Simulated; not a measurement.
# CaO2H2, r2SCAN: a self-consistent calculation at fixed positions

Program: an electronic-structure code (development build), plane waves with its own PAW datasets. The cell is strained, with displaced atoms. It was generated, and needn't be a real material.

## Input

Lengths are in Å, energies in eV and positions fractional. Keys for the starting density, mixing and convergence are left out.

```yaml
crystal:
  lattice:
    - [1.838631, 3.123002, 0.012031]
    - [-1.823666, 3.114363, 0.017]
    - [-0.006788, 0.022895, 4.939179]
  atoms:
    - { symbol: Ca, position: [0.004411, 0.990483, 0.999288] }
    - { symbol: O, position: [0.332638, 0.336233, 0.232918] }
    - { symbol: O, position: [0.66148, 0.666895, 0.765967] }
    - { symbol: H, position: [0.331425, 0.332703, 0.423686] }
    - { symbol: H, position: [0.669378, 0.667457, 0.575743] }
kpoints:
  mp_grid: { grid: [6, 6, 4], shift: [0.0, 0.5, 0.0] }
magnetization:
  spin_polarized: false
scf:
  occupations: { method: fermi_dirac, width: 0.0121 }
  lower_state_search: "off"
hamiltonian:
  pseudopotentials: { kind: paw }
  xc: r2scan
basis:
  ecutwfc: 500
```

## Result

- Free energy: -2995.5727 eV per cell, -599.1145 eV per atom (its zero depends on the PAW datasets)
- Energy extrapolated to zero smearing: -2995.5727 eV per cell
- Valence electrons: 24
- k-points at the start of the run: 72
- Spin: not polarised

Electrons near each atom are the smooth valence density's integral over a sphere (radii in Å: Ca 1.40, O 0.95, H 0.66). The spheres may overlap, only waves up to 11 Å⁻¹ are summed, and the values aren't ionic charges.

| Atom | Electrons |
|---|---|
| Ca 1 | 8.51 |
| O 2 | 5.89 |
| O 3 | 5.90 |
| H 4 | 1.12 |
| H 5 | 1.13 |

Long-wave Fourier components of the smooth valence density, as the integral over the cell of the density times exp(-iG·r), in electrons:

| h k l | d, Å | Re | Im |
|---|---|---|---|
| 0 0 1 | 4.939 | 7.55 | 0.04 |
| 1 0 0 | 3.165 | 0.49 | -0.25 |
| 0 1 0 | 3.151 | 0.51 | 0.40 |
| 1 1 0 | 3.119 | 0.75 | 0.15 |
| 1 0 1 | 2.667 | -2.54 | -0.29 |
| 0 1 1 | 2.665 | -2.56 | 0.38 |
| 1 0 -1 | 2.662 | 12.6 | -0.06 |
| 0 1 -1 | 2.648 | 12.6 | 0.18 |
| 1 1 1 | 2.648 | 12.8 | 0.27 |
| 1 1 -1 | 2.626 | -2.61 | 0.10 |
| 0 0 2 | 2.470 | -2.66 | -0.01 |
| 0 1 2 | 1.950 | 5.67 | 0.23 |
| 1 0 2 | 1.949 | 5.70 | -0.01 |
| 1 1 2 | 1.945 | 6.67 | 0.20 |

This state isn't known to be the ground state.
